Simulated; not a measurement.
# Ta5As4, r2SCAN: a self-consistent calculation at fixed positions

Program: an electronic-structure code (development build), plane waves with its own PAW datasets. The cell is strained, with displaced atoms. It was generated, and needn't be a real material.

## Input

Lengths are in Å, energies in eV and positions fractional. Keys for the starting density, mixing and convergence are left out.

```yaml
crystal:
  lattice:
    - [0.076228, -0.059036, 3.447699]
    - [5.099623, -5.028864, 1.917056]
    - [4.829179, 4.834647, -1.699293]
  atoms:
    - { symbol: Ta, position: [0.976921, 0.001785, 0.008234] }
    - { symbol: As, position: [0.239913, 0.767235, 0.354935] }
    - { symbol: As, position: [0.030246, 0.66628, 0.772662] }
    - { symbol: As, position: [0.684205, 0.190008, 0.687246] }
    - { symbol: As, position: [0.878562, 0.362241, 0.246156] }
    - { symbol: Ta, position: [0.424974, 0.896886, 0.660157] }
    - { symbol: Ta, position: [0.278692, 0.333836, 0.905624] }
    - { symbol: Ta, position: [0.642918, 0.061427, 0.328754] }
    - { symbol: Ta, position: [0.681865, 0.647407, 0.076215] }
kpoints:
  mp_grid: { grid: [6, 3, 3], shift: [0.0, 0.0, 0.0] }
magnetization:
  spin_polarized: false
scf:
  occupations: { method: fermi_dirac }
  lower_state_search: "off"
hamiltonian:
  pseudopotentials: { kind: paw }
  xc: r2scan
basis:
  ecutwfc: 500
```

## Result

- Free energy: -69181.7215 eV per cell, -7686.8579 eV per atom (its zero depends on the PAW datasets)
- Energy extrapolated to zero smearing: -69181.6407 eV per cell
- Valence electrons: 125
- k-points at the start of the run: 28
- Spin: not polarised

Electrons near each atom are the smooth valence density's integral over a sphere (radii in Å: Ta 1.40, As 1.40). The spheres may overlap, only waves up to 11 Å⁻¹ are summed, and the values aren't ionic charges.

| Atom | Electrons |
|---|---|
| Ta 1 | 11.30 |
| As 2 | 14.55 |
| As 3 | 14.66 |
| As 4 | 14.70 |
| As 5 | 14.32 |
| Ta 6 | 11.60 |
| Ta 7 | 11.35 |
| Ta 8 | 11.29 |
| Ta 9 | 11.34 |

Long-wave Fourier components of the smooth valence density, as its integral over the cell times exp(-iG·r), in electrons:

| h k l | d, Å | Re | Im |
|---|---|---|---|
| 0 1 0 | 7.106 | 9.07 | 4.01 |
| 0 0 1 | 6.839 | 7.75 | 1.81 |
| 0 1 1 | 4.958 | -11.3 | -0.33 |
| 0 1 -1 | 4.897 | -12.1 | -6.67 |
| 0 2 0 | 3.553 | -16.6 | -2.67 |
| 0 0 2 | 3.420 | -24.3 | 4.79 |
| 1 1 0 | 3.297 | 8.16 | 6.30 |
| 1 1 -1 | 3.283 | 14.1 | 6.35 |
| 1 0 0 | 3.216 | 6.20 | 7.35 |
| 1 0 -1 | 3.211 | 5.06 | 5.73 |
| 0 2 1 | 3.169 | 18.7 | -8.80 |
| 0 2 -1 | 3.137 | -3.70 | 4.58 |
| 0 1 2 | 3.096 | 2.22 | 1.05 |
| 0 1 -2 | 3.067 | 9.89 | 6.78 |

This state isn't known to be the ground state.
